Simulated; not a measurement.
# Zn16O16, LDA +U: a self-consistent calculation at fixed positions

Program: an electronic-structure code (development build), plane waves with its own PAW datasets. The cell is a crystal's, with a point defect. It was generated, and needn't be a real material.

## Input

Lengths are in Å, energies in eV and positions fractional. Keys for the starting density, mixing and convergence are left out.

```yaml
crystal:
  lattice:
    - [6.53418258, 0.0, 0.0]
    - [-3.26709129, 5.65876811, 0.0]
    - [0.0, 0.0, 10.55270487]
  atoms:
    - { symbol: Zn, position: [0.166666667, 0.833333333, 0.0] }
    - { symbol: Zn, position: [0.166666667, 0.833333333, 0.5] }
    - { symbol: Zn, position: [0.184549275, 0.342274638, 0.003245693] }
    - { symbol: Zn, position: [0.166666667, 0.333333333, 0.5] }
    - { symbol: Zn, position: [0.657725362, 0.815450725, 0.003245693] }
    - { symbol: Zn, position: [0.666666667, 0.833333333, 0.5] }
    - { symbol: Zn, position: [0.657725362, 0.342274638, 0.003245693] }
    - { symbol: Zn, position: [0.666666667, 0.333333333, 0.5] }
    - { symbol: Zn, position: [0.333333333, 0.666666667, 0.25] }
    - { symbol: Zn, position: [0.333333333, 0.666666667, 0.75] }
    - { symbol: Zn, position: [0.333333333, 0.166666667, 0.25] }
    - { symbol: Zn, position: [0.333333333, 0.166666667, 0.75] }
    - { symbol: Zn, position: [0.833333333, 0.666666667, 0.25] }
    - { symbol: Zn, position: [0.833333333, 0.666666667, 0.75] }
    - { symbol: Zn, position: [0.833333333, 0.166666667, 0.25] }
    - { symbol: Zn, position: [0.833333333, 0.166666667, 0.739876262] }
    - { symbol: O, position: [0.166666667, 0.833333333, 0.1895] }
    - { symbol: O, position: [0.166666667, 0.833333333, 0.6895] }
    - { symbol: O, position: [0.166666667, 0.333333333, 0.1895] }
    - { symbol: O, position: [0.166666667, 0.333333333, 0.6895] }
    - { symbol: O, position: [0.666666667, 0.833333333, 0.1895] }
    - { symbol: O, position: [0.666666667, 0.833333333, 0.6895] }
    - { symbol: O, position: [0.666666667, 0.333333333, 0.1895] }
    - { symbol: O, position: [0.666666667, 0.333333333, 0.6895] }
    - { symbol: O, position: [0.333333333, 0.666666667, 0.4395] }
    - { symbol: O, position: [0.333333333, 0.666666667, 0.9395] }
    - { symbol: O, position: [0.333333333, 0.166666667, 0.4395] }
    - { symbol: O, position: [0.333333333, 0.166666667, 0.9395] }
    - { symbol: O, position: [0.833333333, 0.666666667, 0.4395] }
    - { symbol: O, position: [0.833333333, 0.666666667, 0.9395] }
    - { symbol: O, position: [0.833333333, 0.166666667, 0.4395] }
    - { symbol: O, position: [0.833333333, 0.166666667, 0.9395], spin: 1.0 }
kpoints:
  mp_grid: { grid: [3, 3, 2], shift: [0.0, 0.0, 0.5] }
magnetization:
  spin_polarized: true
scf:
  occupations: { method: fermi_dirac, width: 0.0149 }
hamiltonian:
  pseudopotentials: { kind: paw }
  xc: lda
  hubbard:
    projectors: all-electron-ortho-atomic
    sites: [{ species: O, l: p, u_eff: 8.61 }]
basis:
  ecutwfc: 420
total_charge: 1
```

## Result

- Free energy: -60799.4920 eV per cell, -1899.9841 eV per atom (its zero depends on the PAW datasets)
- Energy extrapolated to zero smearing: -60799.4920 eV per cell
- Valence electrons: 287
- k-points at the start of the run: 4
- Spin: collinear

Electrons near each atom are the smooth valence density's integral over a sphere (radii in Å: Zn 1.40, O 0.95). The spheres may overlap, only waves up to 11 Å⁻¹ are summed, and the values aren't ionic charges. The spin moments are the program's own, from other spheres that don't overlap.

| Atom | Electrons | Spin moment, μB |
|---|---|---|
| Zn 1 | 11.66 | 0.00 |
| Zn 2 | 11.65 | 0.00 |
| Zn 3 | 11.67 | 0.01 |
| Zn 4 | 11.66 | 0.00 |
| Zn 5 | 11.67 | 0.01 |
| Zn 6 | 11.66 | 0.00 |
| Zn 7 | 11.67 | 0.01 |
| Zn 8 | 11.66 | 0.00 |
| Zn 9 | 11.66 | 0.00 |
| Zn 10 | 11.66 | 0.00 |
| Zn 11 | 11.66 | 0.00 |
| Zn 12 | 11.66 | 0.00 |
| Zn 13 | 11.66 | 0.00 |
| Zn 14 | 11.66 | 0.00 |
| Zn 15 | 11.65 | 0.00 |
| Zn 16 | 11.61 | 0.05 |
| O 17 | 5.76 | 0.00 |
| O 18 | 5.77 | 0.00 |
| O 19 | 5.77 | 0.01 |
| O 20 | 5.77 | 0.02 |
| O 21 | 5.77 | 0.01 |
| O 22 | 5.77 | 0.02 |
| O 23 | 5.77 | 0.01 |
| O 24 | 5.77 | 0.02 |
| O 25 | 5.76 | 0.00 |
| O 26 | 5.78 | 0.00 |
| O 27 | 5.76 | 0.00 |
| O 28 | 5.78 | 0.00 |
| O 29 | 5.76 | 0.00 |
| O 30 | 5.78 | 0.00 |
| O 31 | 5.77 | 0.00 |
| O 32 | 5.50 | 0.73 |

Long-wave Fourier components of the smooth valence density, as its integral over the cell times exp(-iG·r), in electrons:

| h k l | d, Å | Re | Im |
|---|---|---|---|
| 0 0 1 | 10.553 | -0.96 | -0.82 |
| 0 1 0 | 5.659 | -2.15 | 1.43 |
| 1 0 0 | 5.659 | -2.15 | -1.43 |
| 1 -1 0 | 5.659 | 2.15 | -1.43 |
| 0 0 2 | 5.276 | -0.09 | -2.68 |
| 0 1 1 | 4.987 | -2.69 | 1.95 |
| 0 1 -1 | 4.987 | -2.13 | 1.80 |
| 1 0 1 | 4.987 | -2.13 | -1.80 |
| 1 0 -1 | 4.987 | -2.69 | -1.95 |
| 1 -1 1 | 4.987 | 2.69 | -1.95 |
| 1 -1 -1 | 4.987 | 2.13 | -1.80 |
| 0 1 2 | 3.859 | -3.28 | 0.66 |
| 0 1 -2 | 3.859 | -0.43 | 1.50 |
| 1 0 2 | 3.859 | -0.43 | -1.50 |

This state isn't known to be the ground state.
